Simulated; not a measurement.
# Be8Ga2, BLYP: a self-consistent calculation at fixed positions

Program: an electronic-structure code (development build), plane waves with its own PAW datasets. The cell is a known structure type with other elements put in, then strained and with its atoms displaced. It was generated, and needn't be a real material.

## Input

Lengths are in Å, energies in eV and positions fractional. Keys for the starting density, mixing and convergence are left out.

```yaml
crystal:
  lattice:
    - [3.691922, 0.019903, 0.006567]
    - [0.019903, 3.731592, -0.023305]
    - [0.013741, -0.048769, 7.75919]
  atoms:
    - { symbol: Be, position: [0.006846, 0.003373, 0.010488] }
    - { symbol: Be, position: [0.490909, 0.502664, 0.999969] }
    - { symbol: Be, position: [0.990831, 0.49744, 0.478504] }
    - { symbol: Be, position: [0.488578, 0.00759, 0.528867] }
    - { symbol: Ga, position: [0.993729, 0.48174, 0.165797] }
    - { symbol: Ga, position: [0.485426, 0.009527, 0.835735] }
    - { symbol: Be, position: [0.007249, 0.006245, 0.295511] }
    - { symbol: Be, position: [0.504241, 0.51183, 0.305717] }
    - { symbol: Be, position: [0.502201, 0.494677, 0.697153] }
    - { symbol: Be, position: [0.991547, 0.008613, 0.698561] }
kpoints:
  mp_grid: { grid: [5, 5, 3], shift: [0.5, 0.0, 0.0] }
magnetization:
  spin_polarized: false
scf:
  occupations: { method: methfessel_paxton, width: 0.0664 }
  lower_state_search: "off"
hamiltonian:
  pseudopotentials: { kind: paw }
  xc: blyp
basis:
  ecutwfc: 420
```

## Result

- Free energy: -8324.7941 eV per cell, -832.4794 eV per atom (its zero depends on the PAW datasets)
- Energy extrapolated to zero smearing: -8324.7939 eV per cell
- Valence electrons: 42
- k-points at the start of the run: 38
- Spin: not polarised

Electrons near each atom are the smooth valence density's integral over a sphere (radii in Å: Be 1.31, Ga 1.40). The spheres may overlap, only waves up to 11 Å⁻¹ are summed, and the values aren't ionic charges.

| Atom | Electrons |
|---|---|
| Be 1 | 2.20 |
| Be 2 | 2.14 |
| Be 3 | 1.91 |
| Be 4 | 1.94 |
| Ga 5 | 13.04 |
| Ga 6 | 12.97 |
| Be 7 | 2.17 |
| Be 8 | 2.13 |
| Be 9 | 2.13 |
| Be 10 | 2.15 |

Long-wave Fourier components of the smooth valence density, as its integral over the cell times exp(-iG·r), in electrons:

| h k l | d, Å | Re | Im |
|---|---|---|---|
| 0 0 1 | 7.759 | 10.3 | -0.10 |
| 0 0 2 | 3.879 | -9.28 | -0.17 |
| 0 1 0 | 3.731 | 0.05 | -1.92 |
| 1 0 0 | 3.692 | 0.04 | -0.59 |
| 0 1 -1 | 3.379 | 0.54 | -17.7 |
| 0 1 1 | 3.346 | -0.20 | 16.0 |
| 1 0 1 | 3.338 | 1.05 | -17.3 |
| 1 0 -1 | 3.329 | -1.04 | 16.6 |
| 0 1 -2 | 2.706 | 0.54 | -13.9 |
| 1 0 2 | 2.679 | 0.80 | -14.7 |
| 0 1 2 | 2.672 | -0.39 | 15.2 |
| 1 0 -2 | 2.670 | -1.18 | 14.9 |
| 1 1 0 | 2.639 | -15.2 | -1.74 |
| 1 -1 0 | 2.610 | -15.1 | -0.66 |

This state isn't known to be the ground state.
